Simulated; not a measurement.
# LaSb, r2SCAN: a self-consistent calculation at fixed positions

Program: an electronic-structure code (development build), plane waves with its own PAW datasets. The cell matches entry 9008661 of the Crystallography Open Database, at 1.007 times its volume per atom.

## Input

Lengths are in Å, energies in eV and positions fractional. Keys for the starting density, mixing and convergence are left out.

```yaml
crystal:
  lattice:
    - [0.0, 3.24488359, 3.24488359]
    - [3.24488359, 0.0, 3.24488359]
    - [3.24488359, 3.24488359, 0.0]
  atoms:
    - { symbol: La, position: [0.0, 0.0, 0.0] }
    - { symbol: Sb, position: [0.5, 0.5, 0.5] }
kpoints:
  mp_grid: { grid: [5, 5, 5], shift: [0.0, 0.0, 0.0] }
magnetization:
  spin_polarized: false
scf:
  occupations: { method: fermi_dirac, width: 0.1356 }
  lower_state_search: "off"
hamiltonian:
  pseudopotentials: { kind: paw }
  xc: r2scan
basis:
  ecutwfc: 500
```

## Result

- Free energy: -12766.8506 eV per cell, -6383.4253 eV per atom (its zero depends on the PAW datasets)
- Energy extrapolated to zero smearing: -12766.8382 eV per cell
- Valence electrons: 26
- k-points at the start of the run: 10
- Spin: not polarised

Electrons near each atom are the smooth valence density's integral over a sphere (radii in Å: La 1.40, Sb 1.40). The spheres may overlap, only waves up to 11 Å⁻¹ are summed, and the values aren't ionic charges.

| Atom | Electrons |
|---|---|
| La 1 | 8.15 |
| Sb 2 | 13.31 |

Long-wave Fourier components of the smooth valence density, as its integral over the cell times exp(-iG·r), in electrons:

| h k l | d, Å | Re | Im |
|---|---|---|---|
| 0 1 0 | 3.747 | -5.12 | 0.00 |
| 1 0 0 | 3.747 | -5.12 | 0.00 |
| 1 1 1 | 3.747 | -5.12 | 0.00 |
| 0 0 1 | 3.747 | -5.12 | 0.00 |
| 0 1 1 | 3.245 | 14.0 | 0.00 |
| 1 0 1 | 3.245 | 14.0 | 0.00 |
| 1 1 0 | 3.245 | 14.0 | 0.00 |
| 1 1 2 | 2.295 | 9.03 | 0.00 |
| 1 2 1 | 2.295 | 9.03 | 0.00 |
| 1 -1 0 | 2.295 | 9.03 | 0.00 |
| 2 1 1 | 2.295 | 9.03 | 0.00 |
| 0 1 -1 | 2.295 | 9.03 | 0.00 |
| 1 0 -1 | 2.295 | 9.03 | 0.00 |
| 0 1 2 | 1.957 | -4.27 | 0.00 |

This state isn't known to be the ground state.
